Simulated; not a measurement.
# Ag4Ba4, a composed functional: a self-consistent calculation at fixed positions

Program: an electronic-structure code (development build), plane waves with its own PAW datasets. The cell matches entry 2105337 of the Crystallography Open Database, at 1.008 times its volume per atom.

## Input

Lengths are in Å, energies in eV and positions fractional. Keys for the starting density, mixing and convergence are left out.

```yaml
crystal:
  lattice:
    - [8.678878, 0.0, 0.0]
    - [0.0, 4.99459, 0.0]
    - [0.0, 0.0, 6.667808]
  atoms:
    - { symbol: Ag, position: [0.033, 0.25, 0.631] }
    - { symbol: Ag, position: [0.467, 0.75, 0.131] }
    - { symbol: Ag, position: [0.533, 0.25, 0.869] }
    - { symbol: Ag, position: [0.967, 0.75, 0.369] }
    - { symbol: Ba, position: [0.18, 0.25, 0.129] }
    - { symbol: Ba, position: [0.32, 0.75, 0.629] }
    - { symbol: Ba, position: [0.68, 0.25, 0.371] }
    - { symbol: Ba, position: [0.82, 0.75, 0.871] }
kpoints:
  mp_grid: { grid: [1, 3, 2], shift: [0, 0, 0] }
magnetization:
  spin_polarized: false
scf:
  occupations: { method: fermi_dirac, width: 0.0551 }
hamiltonian:
  pseudopotentials: { kind: paw }
  xc: { preset: r2scan0, exx: 0.32 }
basis:
  ecutwfc: 500
```

## Result

The hybrid ran on the mesh above. Its free energy and density were then corrected to a 2×4×3 mesh, by adding the change that an r2SCAN run showed between the two meshes.

- Free energy: -54273.5031 eV per cell, -6784.1879 eV per atom (its zero depends on the PAW datasets)
- Valence electrons: 116
- k-points at the start of the run: 4
- Spin: not polarised

Electrons near each atom are the smooth valence density's integral over a sphere (radii in Å: Ag 1.40, Ba 1.40). The spheres may overlap, only waves up to 11 Å⁻¹ are summed, and the values aren't ionic charges.

| Atom | Electrons |
|---|---|
| Ag 1 | 18.07 |
| Ag 2 | 18.07 |
| Ag 3 | 18.07 |
| Ag 4 | 18.07 |
| Ba 5 | 7.31 |
| Ba 6 | 7.31 |
| Ba 7 | 7.31 |
| Ba 8 | 7.31 |

Long-wave Fourier components of the smooth valence density, as the integral over the cell of the density times exp(-iG·r), in electrons:

| h k l | d, Å | Re | Im |
|---|---|---|---|
| 1 0 1 | 5.287 | -36.3 | 0.00 |
| 1 0 -1 | 5.287 | -36.3 | 0.00 |
| 2 0 0 | 4.339 | 42.7 | 0.00 |
| 0 1 1 | 3.998 | 29.4 | 0.00 |
| 0 1 -1 | 3.998 | -29.4 | 0.00 |
| 2 0 1 | 3.637 | 6.78 | 0.00 |
| 2 0 -1 | 3.637 | -6.78 | 0.00 |
| 1 1 1 | 3.631 | -3.34 | 0.00 |
| 1 1 -1 | 3.631 | -3.34 | 0.00 |
| 1 -1 1 | 3.631 | 3.34 | 0.00 |
| 1 -1 -1 | 3.631 | 3.34 | 0.00 |
| 0 0 2 | 3.334 | -5.30 | 0.00 |
| 2 1 0 | 3.276 | -33.8 | 0.00 |
| 2 -1 0 | 3.276 | 33.8 | 0.00 |

This state isn't known to be the ground state.
